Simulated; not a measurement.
# Cl4Sr2Pb2Co3S2, a composed functional: a self-consistent calculation at fixed positions

Program: an electronic-structure code (development build), plane waves with its own PAW datasets. The cell is a stack of two films. It was generated, and needn't be a real material.

## Input

Lengths are in Å, energies in eV and positions fractional. Keys for the starting density, mixing and convergence are left out.

```yaml
crystal:
  lattice:
    - [5.960759, -0.097927, -0.038003]
    - [2.808152, 5.060664, -0.090156]
    - [-0.066623, -0.146688, 10.63931]
  atoms:
    - { symbol: Cl, position: [0.592261, 0.07473, 0.463329] }
    - { symbol: Cl, position: [0.045423, 0.097517, 0.462163] }
    - { symbol: Cl, position: [0.389379, 0.944752, 0.16396] }
    - { symbol: Cl, position: [0.579938, 0.598913, 0.459512] }
    - { symbol: Sr, position: [0.767343, 0.258547, 0.127454] }
    - { symbol: Sr, position: [0.051303, 0.588737, 0.250874] }
    - { symbol: Pb, position: [0.797006, 0.702736, 0.934993] }
    - { symbol: Co, position: [0.377435, 0.934325, 0.761802] }
    - { symbol: Co, position: [0.280238, 0.257221, 0.933903] }
    - { symbol: Co, position: [0.281147, 0.74231, 0.943086] }
    - { symbol: S, position: [0.819886, 0.69852, 0.696555] }
    - { symbol: S, position: [0.027729, 0.095641, 0.845923] }
    - { symbol: Pb, position: [0.42894, 0.40852, 0.736141] }
kpoints:
  mp_grid: { grid: [4, 4, 2], shift: [0.5, 0.5, 0.5] }
magnetization:
  spin_polarized: false
scf:
  occupations: { method: fermi_dirac }
  lower_state_search: "off"
hamiltonian:
  pseudopotentials: { kind: paw }
  xc: { exchange: r2scan, correlation: pbesol }
basis:
  ecutwfc: 500
```

## Result

- Free energy: -52567.3503 eV per cell, -4043.6423 eV per atom (its zero depends on the PAW datasets)
- Energy extrapolated to zero smearing: -52567.1192 eV per cell
- Valence electrons: 139
- k-points at the start of the run: 16
- Spin: not polarised

Electrons near each atom are the smooth valence density's integral over a sphere (radii in Å: Cl 1.28, Sr 1.40, Pb 1.40, Co 1.39, S 1.32). The spheres may overlap, only waves up to 11 Å⁻¹ are summed, and the values aren't ionic charges.

| Atom | Electrons |
|---|---|
| Cl 1 | 6.10 |
| Cl 2 | 6.12 |
| Cl 3 | 6.21 |
| Cl 4 | 6.11 |
| Sr 5 | 7.97 |
| Sr 6 | 7.88 |
| Pb 7 | 12.05 |
| Co 8 | 16.80 |
| Co 9 | 16.52 |
| Co 10 | 16.58 |
| S 11 | 5.22 |
| S 12 | 5.64 |
| Pb 13 | 11.90 |

Long-wave Fourier components of the smooth valence density, as its integral over the cell times exp(-iG·r), in electrons:

| h k l | d, Å | Re | Im |
|---|---|---|---|
| 0 0 1 | 10.636 | 34.3 | 31.3 |
| 0 0 2 | 5.318 | 3.75 | 27.2 |
| 1 0 0 | 5.260 | -18.0 | -25.9 |
| 0 1 0 | 5.105 | 6.31 | 8.42 |
| 1 1 0 | 5.034 | -9.16 | -11.2 |
| 1 0 1 | 4.719 | 20.9 | -38.9 |
| 1 0 -1 | 4.710 | -17.8 | -3.01 |
| 0 1 -1 | 4.653 | 3.16 | 1.12 |
| 1 1 -1 | 4.596 | -11.8 | 4.18 |
| 0 1 1 | 4.552 | -7.86 | 11.5 |
| 1 1 1 | 4.506 | -1.04 | -6.68 |
| 1 0 2 | 3.744 | 24.4 | 4.71 |
| 0 1 -2 | 3.735 | 4.73 | -3.08 |
| 1 0 -2 | 3.735 | -10.9 | 2.48 |

This state isn't known to be the ground state.
